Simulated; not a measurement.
# Ga4Se6, LDA: a self-consistent calculation at fixed positions

Program: an electronic-structure code (development build), plane waves with its own PAW datasets. The cell is a known structure type with other elements put in, at an estimated volume. It was generated, and needn't be a real material.

## Input

Lengths are in Å, energies in eV and positions fractional. Keys for the starting density, mixing and convergence are left out.

```yaml
crystal:
  lattice:
    - [3.440177, 4.895654, 0.0]
    - [3.440177, -4.895654, 0.0]
    - [0.0, 0.0, -7.109557]
  atoms:
    - { symbol: Ga, position: [0.5735, 0.4265, 0.3256] }
    - { symbol: Ga, position: [0.4265, 0.5735, 0.8256] }
    - { symbol: Ga, position: [0.0987, 0.9013, 0.0452] }
    - { symbol: Ga, position: [0.9013, 0.0987, 0.5452] }
    - { symbol: Se, position: [0.7895, 0.2105, 0.0] }
    - { symbol: Se, position: [0.2105, 0.7895, 0.5] }
    - { symbol: Se, position: [0.0644, 0.397, 0.1651] }
    - { symbol: Se, position: [0.9356, 0.603, 0.6651] }
    - { symbol: Se, position: [0.603, 0.9356, 0.1651] }
    - { symbol: Se, position: [0.397, 0.0644, 0.6651] }
kpoints:
  mp_grid: { grid: [3, 3, 3], shift: [0.0, 0.0, 0.5] }
magnetization:
  spin_polarized: false
scf:
  occupations: { method: fermi_dirac }
  lower_state_search: "off"
hamiltonian:
  pseudopotentials: { kind: paw }
  xc: lda
basis:
  ecutwfc: 420
```

## Result

- Free energy: -47122.2461 eV per cell, -4712.2246 eV per atom (its zero depends on the PAW datasets)
- Energy extrapolated to zero smearing: -47122.2406 eV per cell
- Valence electrons: 148
- k-points at the start of the run: 8
- Spin: not polarised

Electrons near each atom are the smooth valence density's integral over a sphere (radii in Å: Ga 1.40, Se 1.40). The spheres may overlap, only waves up to 11 Å⁻¹ are summed, and the values aren't ionic charges.

| Atom | Electrons |
|---|---|
| Ga 1 | 11.58 |
| Ga 2 | 11.58 |
| Ga 3 | 11.58 |
| Ga 4 | 11.58 |
| Se 5 | 15.86 |
| Se 6 | 15.86 |
| Se 7 | 15.42 |
| Se 8 | 15.42 |
| Se 9 | 15.42 |
| Se 10 | 15.42 |

Long-wave Fourier components of the smooth valence density, as its integral over the cell times exp(-iG·r), in electrons:

| h k l | d, Å | Re | Im |
|---|---|---|---|
| 0 1 0 | 5.630 | 8.54 | 0.00 |
| 1 0 0 | 5.630 | 8.54 | 0.00 |
| 1 -1 0 | 4.896 | -30.4 | 0.00 |
| 0 1 1 | 4.413 | -9.68 | -11.9 |
| 0 1 -1 | 4.413 | 9.68 | -11.9 |
| 1 0 1 | 4.413 | 9.68 | 11.9 |
| 1 0 -1 | 4.413 | -9.68 | 11.9 |
| 1 -1 1 | 4.032 | 17.8 | 23.2 |
| 1 -1 -1 | 4.032 | -17.8 | 23.2 |
| 0 0 2 | 3.555 | 5.81 | -36.6 |
| 1 1 0 | 3.440 | 16.3 | 0.00 |
| 0 1 2 | 3.006 | 25.8 | -23.3 |
| 0 1 -2 | 3.006 | 25.8 | 23.3 |
| 1 0 2 | 3.006 | 25.8 | -23.3 |

This state isn't known to be the ground state.
